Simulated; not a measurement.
# Yb4Tl4, PBE: a self-consistent calculation at fixed positions

Program: an electronic-structure code (development build), plane waves with its own PAW datasets. The cell is strained, with displaced atoms. It was generated, and needn't be a real material.

## Input

Lengths are in Å, energies in eV and positions fractional. Keys for the starting density, mixing and convergence are left out.

```yaml
crystal:
  lattice:
    - [7.394405, 3.6675, -0.293585]
    - [-0.138779, 7.612558, -0.314032]
    - [-0.068284, -0.157016, 3.832885]
  atoms:
    - { symbol: Yb, position: [0.246921, 0.131287, 0.515184] }
    - { symbol: Yb, position: [0.249053, 0.629756, 0.484545] }
    - { symbol: Yb, position: [0.751001, 0.372052, 0.521963] }
    - { symbol: Yb, position: [0.755506, 0.878927, 0.512026] }
    - { symbol: Tl, position: [0.011716, 0.99589, 0.967536] }
    - { symbol: Tl, position: [0.988562, 0.493835, 0.011563] }
    - { symbol: Tl, position: [0.48208, 0.255452, 0.015704] }
    - { symbol: Tl, position: [0.50772, 0.760713, 0.985989] }
kpoints:
  mp_grid: { grid: [3, 3, 5], shift: [0.5, 0.5, 0.5] }
magnetization:
  spin_polarized: false
scf:
  occupations: { method: fermi_dirac, width: 0.1239 }
  lower_state_search: "off"
hamiltonian:
  pseudopotentials: { kind: paw }
  xc: pbe
basis:
  ecutwfc: 420
```

## Result

- Free energy: -100959.7886 eV per cell, -12619.9736 eV per atom (its zero depends on the PAW datasets)
- Energy extrapolated to zero smearing: -100959.5141 eV per cell
- Valence electrons: 148
- k-points at the start of the run: 23
- Spin: not polarised

Electrons near each atom are the smooth valence density's integral over a sphere (radii in Å: Yb 1.40, Tl 1.40). The spheres may overlap, only waves up to 11 Å⁻¹ are summed, and the values aren't ionic charges.

| Atom | Electrons |
|---|---|
| Yb 1 | 22.04 |
| Yb 2 | 22.02 |
| Yb 3 | 22.02 |
| Yb 4 | 22.02 |
| Tl 5 | 11.42 |
| Tl 6 | 11.41 |
| Tl 7 | 11.41 |
| Tl 8 | 11.39 |

Long-wave Fourier components of the smooth valence density, as its integral over the cell times exp(-iG·r), in electrons:

| h k l | d, Å | Re | Im |
|---|---|---|---|
| 1 0 0 | 7.456 | 1.50 | -0.77 |
| 0 1 0 | 6.873 | 0.90 | -0.99 |
| 1 1 0 | 6.659 | -0.95 | -0.73 |
| 1 -1 0 | 4.235 | 1.26 | -0.60 |
| 2 1 0 | 4.086 | 1.77 | -1.52 |
| 0 0 1 | 3.821 | -39.4 | 4.97 |
| 1 2 0 | 3.795 | -39.6 | 3.00 |
| 2 0 0 | 3.728 | -39.8 | 1.63 |
| 1 0 -1 | 3.455 | 2.51 | -1.65 |
| 1 1 -1 | 3.451 | -7.05 | -2.68 |
| 0 2 0 | 3.436 | -2.19 | 2.68 |
| 0 1 -1 | 3.424 | -2.16 | -3.39 |
| 1 0 1 | 3.349 | -4.97 | 0.75 |
| 2 2 0 | 3.330 | -0.02 | 1.63 |

This state isn't known to be the ground state.
